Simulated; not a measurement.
# Hf3Pd3Mg3, r2SCAN: a self-consistent calculation at fixed positions

Program: an electronic-structure code (development build), plane waves with its own PAW datasets. The cell is a known structure type with other elements put in, then strained and with its atoms displaced. It was generated, and needn't be a real material.

## Input

Lengths are in Å, energies in eV and positions fractional. Keys for the starting density, mixing and convergence are left out.

```yaml
crystal:
  lattice:
    - [3.577634, 5.898923, -0.016043]
    - [-3.554033, 5.885297, -0.016889]
    - [0.000452, -0.010169, 3.751464]
  atoms:
    - { symbol: Hf, position: [0.560893, 0.443934, 0.502406] }
    - { symbol: Hf, position: [0.385906, 0.019787, 0.483656] }
    - { symbol: Hf, position: [0.996796, 0.543464, 0.496757] }
    - { symbol: Pd, position: [0.003633, 0.004816, 0.503097] }
    - { symbol: Mg, position: [0.257274, 0.761101, 0.967897] }
    - { symbol: Mg, position: [0.764632, 0.982102, 0.032816] }
    - { symbol: Mg, position: [0.972891, 0.235812, 0.965932] }
    - { symbol: Pd, position: [0.36138, 0.297366, 0.037833] }
    - { symbol: Pd, position: [0.653097, 0.70537, 0.017697] }
kpoints:
  mp_grid: { grid: [3, 3, 5], shift: [0.5, 0.0, 0.0] }
magnetization:
  spin_polarized: false
scf:
  occupations: { method: cold, width: 0.0662 }
  lower_state_search: "off"
hamiltonian:
  pseudopotentials: { kind: paw }
  xc: r2scan
basis:
  ecutwfc: 500
```

## Result

- Free energy: -73937.5410 eV per cell, -8215.2823 eV per atom (its zero depends on the PAW datasets)
- Energy extrapolated to zero smearing: -73937.5410 eV per cell
- Valence electrons: 162
- k-points at the start of the run: 23
- Spin: not polarised

Electrons near each atom are the smooth valence density's integral over a sphere (radii in Å: Hf 1.40, Pd 1.40, Mg 1.40). The spheres may overlap, only waves up to 11 Å⁻¹ are summed, and the values aren't ionic charges.

| Atom | Electrons |
|---|---|
| Hf 1 | 23.85 |
| Hf 2 | 24.05 |
| Hf 3 | 23.80 |
| Pd 4 | 17.68 |
| Mg 5 | 9.41 |
| Mg 6 | 9.48 |
| Mg 7 | 9.57 |
| Pd 8 | 17.65 |
| Pd 9 | 17.65 |

Long-wave Fourier components of the smooth valence density, as its integral over the cell times exp(-iG·r), in electrons:

| h k l | d, Å | Re | Im |
|---|---|---|---|
| 1 0 0 | 6.112 | -9.99 | -4.10 |
| 0 1 0 | 6.091 | -3.78 | -4.01 |
| 1 1 0 | 5.892 | -10.1 | -8.39 |
| 0 0 1 | 3.751 | -22.9 | -4.95 |
| 1 -1 0 | 3.566 | 14.1 | -18.5 |
| 2 1 0 | 3.446 | 2.18 | 12.7 |
| 1 2 0 | 3.435 | 11.9 | -14.1 |
| 1 0 -1 | 3.201 | -7.57 | 2.06 |
| 0 1 -1 | 3.199 | 6.87 | 6.65 |
| 1 0 1 | 3.193 | -6.95 | 12.1 |
| 0 1 1 | 3.190 | 4.42 | 3.60 |
| 1 1 -1 | 3.172 | -6.80 | -0.05 |
| 1 1 1 | 3.157 | 0.48 | 13.4 |
| 2 0 0 | 3.056 | 30.8 | 10.4 |

This state isn't known to be the ground state.
